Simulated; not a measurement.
# ScH2, PBE: a self-consistent calculation at fixed positions

Program: an electronic-structure code (development build), plane waves with its own PAW datasets. The cell is strained, with displaced atoms. It was generated, and needn't be a real material.

## Input

Lengths are in Å, energies in eV and positions fractional. Keys for the starting density, mixing and convergence are left out.

```yaml
crystal:
  lattice:
    - [0.008953, 2.493554, 2.375166]
    - [2.502606, -0.00378, 2.387899]
    - [2.463879, 2.467559, 0.034947]
  atoms:
    - { symbol: Sc, position: [0.02227, 0.033211, 0.020461] }
    - { symbol: H, position: [0.207207, 0.242989, 0.325498] }
    - { symbol: H, position: [0.725844, 0.774343, 0.752971] }
kpoints:
  mp_grid: { grid: [6, 6, 6], shift: [0.5, 0.0, 0.5] }
magnetization:
  spin_polarized: false
scf:
  occupations: { method: cold, width: 0.0135 }
  lower_state_search: "off"
hamiltonian:
  pseudopotentials: { kind: paw }
  xc: pbe
basis:
  ecutwfc: 420
```

## Result

- Free energy: -2169.3493 eV per cell, -723.1164 eV per atom (its zero depends on the PAW datasets)
- Energy extrapolated to zero smearing: -2169.3493 eV per cell
- Valence electrons: 13
- k-points at the start of the run: 108
- Spin: not polarised

Electrons near each atom are the smooth valence density's integral over a sphere (radii in Å: Sc 1.40, H 0.66). The spheres may overlap, only waves up to 11 Å⁻¹ are summed, and the values aren't ionic charges.

| Atom | Electrons |
|---|---|
| Sc 1 | 9.59 |
| H 2 | 0.70 |
| H 3 | 0.69 |

Long-wave Fourier components of the smooth valence density, as its integral over the cell times exp(-iG·r), in electrons:

| h k l | d, Å | Re | Im |
|---|---|---|---|
| 0 1 0 | 2.838 | 6.00 | -1.25 |
| 1 1 1 | 2.834 | 5.40 | -2.75 |
| 1 0 0 | 2.818 | 5.96 | -0.81 |
| 0 0 1 | 2.779 | 5.49 | -0.68 |
| 1 0 1 | 2.482 | 3.87 | -1.37 |
| 0 1 1 | 2.478 | 3.80 | -1.38 |
| 1 1 0 | 2.364 | 3.58 | -1.94 |
| 1 -1 0 | 1.764 | 4.12 | 0.44 |
| 1 1 2 | 1.743 | 3.39 | -2.11 |
| 1 2 1 | 1.728 | 3.27 | -2.18 |
| 2 1 1 | 1.720 | 3.38 | -1.78 |
| 0 1 -1 | 1.704 | 3.84 | -0.12 |
| 1 0 -1 | 1.694 | 3.75 | 0.27 |
| 0 2 1 | 1.500 | 2.07 | -1.25 |

This state isn't known to be the ground state.
